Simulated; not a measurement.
# O8YCu4Ba2, PBE +U: a self-consistent calculation at fixed positions

Program: an electronic-structure code (development build), plane waves with its own PAW datasets. The cell matches entry 1534756 of the Crystallography Open Database, at 1.030 times its volume per atom.

## Input

Lengths are in Å, energies in eV and positions fractional. Keys for the starting density, mixing and convergence are left out.

```yaml
crystal:
  lattice:
    - [-3.87727603, 0.0, 0.0]
    - [0.0, -1.95394066, 13.73753258]
    - [0.0, 1.95394066, 13.73753258]
  atoms:
    - { symbol: O, position: [0.0, 0.14528, 0.14528] }
    - { symbol: O, position: [0.0, 0.85472, 0.85472] }
    - { symbol: O, position: [0.0, 0.71819, 0.71819] }
    - { symbol: O, position: [0.0, 0.28181, 0.28181] }
    - { symbol: "Y", position: [0.5, 0.5, 0.5] }
    - { symbol: Cu, position: [0.0, 0.06155, 0.06155], spin: 4.19 }
    - { symbol: Cu, position: [0.0, 0.93845, 0.93845], spin: 4.19 }
    - { symbol: O, position: [0.5, 0.05248, 0.05248] }
    - { symbol: O, position: [0.5, 0.94752, 0.94752] }
    - { symbol: Ba, position: [0.5, 0.63485, 0.63485] }
    - { symbol: Ba, position: [0.5, 0.36515, 0.36515] }
    - { symbol: O, position: [0.0, 0.55227, 0.55227] }
    - { symbol: O, position: [0.0, 0.44773, 0.44773] }
    - { symbol: Cu, position: [0.0, 0.21299, 0.21299], spin: 4.19 }
    - { symbol: Cu, position: [0.0, 0.78701, 0.78701], spin: -4.19 }
kpoints:
  mp_grid: { grid: [5, 5, 5], shift: [0.0, 0.0, 0.0] }
magnetization:
  spin_polarized: true
scf:
  occupations: { method: gaussian, width: 0.2104 }
  lower_state_search: "off"
hamiltonian:
  pseudopotentials: { kind: paw }
  xc: pbe
  hubbard:
    projectors: all-electron-ortho-atomic
    sites: [{ species: Cu, l: d, u_eff: 4.0 }]
basis:
  ecutwfc: 420
```

## Result

- Free energy: -46789.4415 eV per cell, -3119.2961 eV per atom (its zero depends on the PAW datasets)
- Valence electrons: 155
- Spin: collinear
- Total spin moment of the cell: about 0.3 μB

Electrons near each atom are the smooth valence density's integral over a sphere (radii in Å: O 0.95, Y 1.40, Cu 1.40, Ba 1.40). The spheres may overlap, only waves up to 11 Å⁻¹ are summed, and the values aren't ionic charges. The spin moments are the program's own, from other spheres that don't overlap.

| Atom | Electrons | Spin moment, μB |
|---|---|---|
| O 1 | 5.61 | 0.01 |
| O 2 | 5.61 | 0.01 |
| O 3 | 5.61 | 0.01 |
| O 4 | 5.61 | 0.01 |
| Y 5 | 8.91 | 0.00 |
| Cu 6 | 19.08 | 0.01 |
| Cu 7 | 19.08 | 0.01 |
| O 8 | 5.66 | 0.00 |
| O 9 | 5.66 | 0.00 |
| Ba 10 | 7.37 | 0.00 |
| Ba 11 | 7.37 | 0.00 |
| O 12 | 5.66 | 0.00 |
| O 13 | 5.66 | 0.00 |
| Cu 14 | 19.28 | 0.10 |
| Cu 15 | 19.28 | 0.10 |

Long-wave Fourier components of the smooth valence density, as its integral over the cell times exp(-iG·r), in electrons:

| h k l | d, Å | Re | Im |
|---|---|---|---|
| 0 1 1 | 13.738 | 6.36 | 0.00 |
| 0 2 2 | 6.869 | 19.7 | 0.00 |
| 0 3 3 | 4.579 | -21.4 | 0.00 |
| 1 0 0 | 3.877 | 67.2 | 0.00 |
| 0 0 1 | 3.869 | 27.6 | 0.00 |
| 0 1 0 | 3.869 | 27.6 | 0.00 |
| 1 1 1 | 3.732 | -22.7 | 0.00 |
| 1 -1 -1 | 3.732 | -22.7 | 0.00 |
| 0 1 2 | 3.594 | -9.88 | 0.00 |
| 0 2 1 | 3.594 | -9.88 | 0.00 |
| 0 4 4 | 3.434 | -37.6 | 0.00 |
| 1 2 2 | 3.377 | 19.2 | 0.00 |
| 1 -2 -2 | 3.377 | 19.2 | 0.00 |
| 0 3 2 | 3.185 | 5.26 | 0.00 |

This state isn't known to be the ground state.
